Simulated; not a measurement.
# Y2Rh2, PBE: a self-consistent calculation at fixed positions

Program: an electronic-structure code (development build), plane waves with its own PAW datasets. The cell is strained, with displaced atoms. It was generated, and needn't be a real material.

## Input

Lengths are in Å, energies in eV and positions fractional. Keys for the starting density, mixing and convergence are left out.

```yaml
crystal:
  lattice:
    - [6.830858, -0.153733, -0.066797]
    - [-0.076867, 3.347302, 0.009465]
    - [-0.033399, 0.009465, 3.354058]
  atoms:
    - { symbol: "Y", position: [0.268454, 0.484764, 0.505386] }
    - { symbol: "Y", position: [0.749079, 0.520293, 0.500666] }
    - { symbol: Rh, position: [0.007632, 0.032687, 0.002178] }
    - { symbol: Rh, position: [0.503045, 0.998428, 0.010474] }
kpoints:
  mp_grid: { grid: [3, 5, 5], shift: [0.5, 0.5, 0.5] }
magnetization:
  spin_polarized: false
scf:
  occupations: { method: fermi_dirac }
  lower_state_search: "off"
hamiltonian:
  pseudopotentials: { kind: paw }
  xc: pbe
basis:
  ecutwfc: 420
```

## Result

- Free energy: -20506.1218 eV per cell, -5126.5304 eV per atom (its zero depends on the PAW datasets)
- Energy extrapolated to zero smearing: -20506.0751 eV per cell
- Valence electrons: 56
- k-points at the start of the run: 38
- Spin: not polarised

Electrons near each atom are the smooth valence density's integral over a sphere (radii in Å: Y 1.40, Rh 1.40). The spheres may overlap, only waves up to 11 Å⁻¹ are summed, and the values aren't ionic charges.

| Atom | Electrons |
|---|---|
| Y 1 | 9.11 |
| Y 2 | 9.07 |
| Rh 3 | 16.24 |
| Rh 4 | 16.36 |

Long-wave Fourier components of the smooth valence density, as its integral over the cell times exp(-iG·r), in electrons:

| h k l | d, Å | Re | Im |
|---|---|---|---|
| 1 0 0 | 6.824 | -1.15 | -0.39 |
| 2 0 0 | 3.412 | 11.8 | -0.27 |
| 0 0 1 | 3.353 | 11.5 | -0.71 |
| 0 1 0 | 3.345 | 11.4 | -2.10 |
| 1 -1 0 | 3.059 | 1.71 | 1.98 |
| 1 0 -1 | 3.033 | 0.49 | -0.89 |
| 1 0 1 | 2.987 | 0.80 | 0.20 |
| 1 1 0 | 2.951 | -0.87 | -2.52 |
| 2 -1 0 | 2.445 | 25.2 | -0.20 |
| 2 0 -1 | 2.416 | 25.0 | -1.18 |
| 0 1 1 | 2.374 | 24.3 | -2.58 |
| 2 0 1 | 2.369 | 24.2 | -2.77 |
| 0 1 -1 | 2.362 | 24.1 | -0.94 |
| 2 1 0 | 2.336 | 23.5 | -3.62 |

This state isn't known to be the ground state.
